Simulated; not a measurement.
# LaO6Ba2Ru, PBE: a self-consistent calculation at fixed positions

Program: an electronic-structure code (development build), plane waves with its own PAW datasets. The cell is strained, with displaced atoms. It was generated, and needn't be a real material.

## Input

Lengths are in Å, energies in eV and positions fractional. Keys for the starting density, mixing and convergence are left out.

```yaml
crystal:
  lattice:
    - [2.990362, 2.944331, 4.252786]
    - [3.122661, -3.341216, 4.459387]
    - [6.028531, -0.128515, 0.094715]
  atoms:
    - { symbol: La, position: [0.498205, 0.498371, 0.997984] }
    - { symbol: O, position: [0.212353, 0.742332, 0.2958] }
    - { symbol: O, position: [0.792659, 0.254926, 0.692572] }
    - { symbol: O, position: [0.81991, 0.242911, 0.235113] }
    - { symbol: O, position: [0.19657, 0.764248, 0.752992] }
    - { symbol: Ba, position: [0.75123, 0.741552, 0.260641] }
    - { symbol: Ba, position: [0.2574, 0.264047, 0.739579] }
    - { symbol: Ru, position: [0.982145, 0.998615, 0.514797] }
    - { symbol: O, position: [0.265068, 0.187027, 0.270481] }
    - { symbol: O, position: [0.743738, 0.816192, 0.720001] }
kpoints:
  mp_grid: { grid: [4, 4, 4], shift: [0.0, 0.5, 0.0] }
magnetization:
  spin_polarized: false
scf:
  occupations: { method: fermi_dirac, width: 0.0239 }
  lower_state_search: "off"
hamiltonian:
  pseudopotentials: { kind: paw }
  xc: pbe
basis:
  ecutwfc: 420
```

## Result

- Free energy: -27440.2890 eV per cell, -2744.0289 eV per atom (its zero depends on the PAW datasets)
- Energy extrapolated to zero smearing: -27440.2774 eV per cell
- Valence electrons: 83
- k-points at the start of the run: 32
- Spin: not polarised

Electrons near each atom are the smooth valence density's integral over a sphere (radii in Å: La 1.40, O 0.95, Ba 1.40, Ru 1.40). The spheres may overlap, only waves up to 11 Å⁻¹ are summed, and the values aren't ionic charges.

| Atom | Electrons |
|---|---|
| La 1 | 8.37 |
| O 2 | 5.59 |
| O 3 | 5.63 |
| O 4 | 5.66 |
| O 5 | 5.67 |
| Ba 6 | 7.34 |
| Ba 7 | 7.34 |
| Ru 8 | 15.94 |
| O 9 | 5.62 |
| O 10 | 5.71 |

Long-wave Fourier components of the smooth valence density, as the integral over the cell of the density times exp(-iG·r), in electrons:

| h k l | d, Å | Re | Im |
|---|---|---|---|
| 0 1 0 | 5.227 | 9.29 | -0.04 |
| 1 1 1 | 4.989 | -11.0 | 0.05 |
| 1 0 0 | 4.922 | 11.4 | 1.00 |
| 0 0 1 | 4.880 | -10.9 | 1.00 |
| 0 1 1 | 4.437 | -17.9 | 0.74 |
| 1 1 0 | 4.301 | 17.5 | 1.65 |
| 1 0 1 | 4.258 | -18.1 | -1.07 |
| 1 2 1 | 3.188 | -13.9 | 0.70 |
| 1 -1 0 | 3.136 | 12.2 | 1.24 |
| 0 1 -1 | 3.066 | -12.5 | -1.47 |
| 1 1 2 | 3.012 | 12.0 | -1.10 |
| 1 0 -1 | 2.997 | -11.6 | -1.92 |
| 2 1 1 | 2.987 | -12.7 | -2.10 |
| 0 2 1 | 2.744 | -10.3 | 0.88 |

This state isn't known to be the ground state.
